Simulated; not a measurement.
# Se2B2Tm, PBE: a self-consistent calculation at fixed positions

Program: an electronic-structure code (development build), plane waves with its own PAW datasets. The cell is a known structure type with other elements put in, then strained and with its atoms displaced. It was generated, and needn't be a real material.

## Input

Lengths are in Å, energies in eV and positions fractional. Keys for the starting density, mixing and convergence are left out.

```yaml
crystal:
  lattice:
    - [0.002831, 4.023204, -0.002705]
    - [4.038503, 0.002831, -0.004185]
    - [2.026241, 2.01662, -5.389536]
  atoms:
    - { symbol: Se, position: [0.790209, 0.318215, 0.461387] }
    - { symbol: Se, position: [0.240069, 0.753728, 0.512151] }
    - { symbol: B, position: [0.363907, 0.351408, 0.20486] }
    - { symbol: B, position: [0.569406, 0.629083, 0.698483] }
    - { symbol: Tm, position: [0.99861, 0.038, 0.015363] }
kpoints:
  mp_grid: { grid: [5, 5, 4], shift: [0.0, 0.0, 0.5] }
magnetization:
  spin_polarized: false
scf:
  occupations: { method: fermi_dirac }
  lower_state_search: "off"
hamiltonian:
  pseudopotentials: { kind: paw }
  xc: pbe
basis:
  ecutwfc: 420
```

## Result

- Free energy: -24157.1969 eV per cell, -4831.4394 eV per atom (its zero depends on the PAW datasets)
- Energy extrapolated to zero smearing: -24157.0125 eV per cell
- Valence electrons: 61
- k-points at the start of the run: 50
- Spin: not polarised

Electrons near each atom are the smooth valence density's integral over a sphere (radii in Å: Se 1.40, B 1.15, Tm 1.40). The spheres may overlap, only waves up to 11 Å⁻¹ are summed, and the values aren't ionic charges.

| Atom | Electrons |
|---|---|
| Se 1 | 15.13 |
| Se 2 | 15.22 |
| B 3 | 2.37 |
| B 4 | 2.62 |
| Tm 5 | 20.82 |

Long-wave Fourier components of the smooth valence density, as its integral over the cell times exp(-iG·r), in electrons:

| h k l | d, Å | Re | Im |
|---|---|---|---|
| 0 0 1 | 5.386 | -7.66 | -4.24 |
| 0 1 1 | 3.784 | 15.2 | -7.01 |
| 0 1 0 | 3.779 | 9.99 | -3.23 |
| 1 0 1 | 3.771 | 15.8 | -2.62 |
| 1 0 0 | 3.767 | 18.6 | -0.82 |
| 1 1 1 | 2.852 | -3.48 | 1.26 |
| 1 -1 0 | 2.848 | -3.54 | 1.35 |
| 0 0 2 | 2.693 | 31.6 | -0.98 |
| 0 1 2 | 2.686 | 16.9 | -5.55 |
| 1 0 2 | 2.681 | 12.4 | -1.75 |
| 0 1 -1 | 2.681 | 23.0 | -4.70 |
| 1 0 -1 | 2.677 | 9.72 | 2.55 |
| 1 1 2 | 2.523 | 31.8 | -8.86 |
| 1 -1 -1 | 2.518 | 32.8 | 5.53 |

This state isn't known to be the ground state.
